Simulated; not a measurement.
# Ba3In2Br2O5, r2SCAN: a self-consistent calculation at fixed positions

Program: an electronic-structure code (development build), plane waves with its own PAW datasets. The cell is a known structure type with other elements put in, at an estimated volume, with no exact symmetry. It was generated, and needn't be a real material.

## Input

Lengths are in Å, energies in eV and positions fractional. Keys for the starting density, mixing and convergence are left out.

```yaml
crystal:
  lattice:
    - [0.08375544, 4.19483097, 0.01494352]
    - [4.2178482, 0.08375544, 0.04899623]
    - [2.00192699, 2.09388794, -12.67639439]
  atoms:
    - { symbol: Ba, position: [0.520778, 0.487124, 0.001354] }
    - { symbol: Ba, position: [0.345955, 0.331756, 0.314355] }
    - { symbol: Ba, position: [0.670097, 0.674469, 0.690313] }
    - { symbol: In, position: [0.082962, 0.092468, 0.841884] }
    - { symbol: In, position: [0.91998, 0.93333, 0.154706] }
    - { symbol: Br, position: [0.19846, 0.189692, 0.590364] }
    - { symbol: Br, position: [0.793366, 0.787102, 0.410091] }
    - { symbol: O, position: [0.591658, 0.08867, 0.825814] }
    - { symbol: O, position: [0.10425, 0.583161, 0.822163] }
    - { symbol: O, position: [0.442972, 0.915478, 0.179361] }
    - { symbol: O, position: [0.911579, 0.417145, 0.180189] }
    - { symbol: O, position: [0.002524, 0.99023, 0.000659] }
kpoints:
  mp_grid: { grid: [4, 4, 2], shift: [0.5, 0.5, 0.5] }
magnetization:
  spin_polarized: false
scf:
  occupations: { method: fermi_dirac }
  lower_state_search: "off"
hamiltonian:
  pseudopotentials: { kind: paw }
  xc: r2scan
basis:
  ecutwfc: 500
```

## Result

- Free energy: -37560.8582 eV per cell, -3130.0715 eV per atom (its zero depends on the PAW datasets)
- Energy extrapolated to zero smearing: -37560.8582 eV per cell
- Valence electrons: 100
- k-points at the start of the run: 16
- Spin: not polarised

Electrons near each atom are the smooth valence density's integral over a sphere (radii in Å: Ba 1.40, In 1.40, Br 1.40, O 0.95). The spheres may overlap, only waves up to 11 Å⁻¹ are summed, and the values aren't ionic charges.

| Atom | Electrons |
|---|---|
| Ba 1 | 7.33 |
| Ba 2 | 7.42 |
| Ba 3 | 7.42 |
| In 4 | 11.82 |
| In 5 | 11.92 |
| Br 6 | 6.19 |
| Br 7 | 6.20 |
| O 8 | 5.72 |
| O 9 | 5.72 |
| O 10 | 5.73 |
| O 11 | 5.71 |
| O 12 | 5.79 |

Long-wave Fourier components of the smooth valence density, as its integral over the cell times exp(-iG·r), in electrons:

| h k l | d, Å | Re | Im |
|---|---|---|---|
| 0 0 1 | 12.706 | 21.2 | 0.02 |
| 0 0 2 | 6.353 | -15.3 | 0.28 |
| 0 0 3 | 4.235 | -17.3 | -0.52 |
| 0 1 0 | 4.173 | 13.7 | -1.24 |
| 0 1 1 | 4.142 | 12.0 | -1.04 |
| 1 0 0 | 4.141 | 12.5 | 1.43 |
| 1 0 1 | 4.132 | 13.4 | 1.67 |
| 0 1 -1 | 3.808 | 5.32 | -0.76 |
| 1 0 -1 | 3.767 | 3.57 | 0.04 |
| 1 0 2 | 3.748 | 6.96 | -0.50 |
| 0 1 2 | 3.739 | 6.04 | -0.98 |
| 0 1 -2 | 3.282 | -7.09 | 1.70 |
| 1 0 -2 | 3.244 | -7.36 | 0.70 |
| 1 0 3 | 3.224 | -5.56 | -0.38 |

This state isn't known to be the ground state.
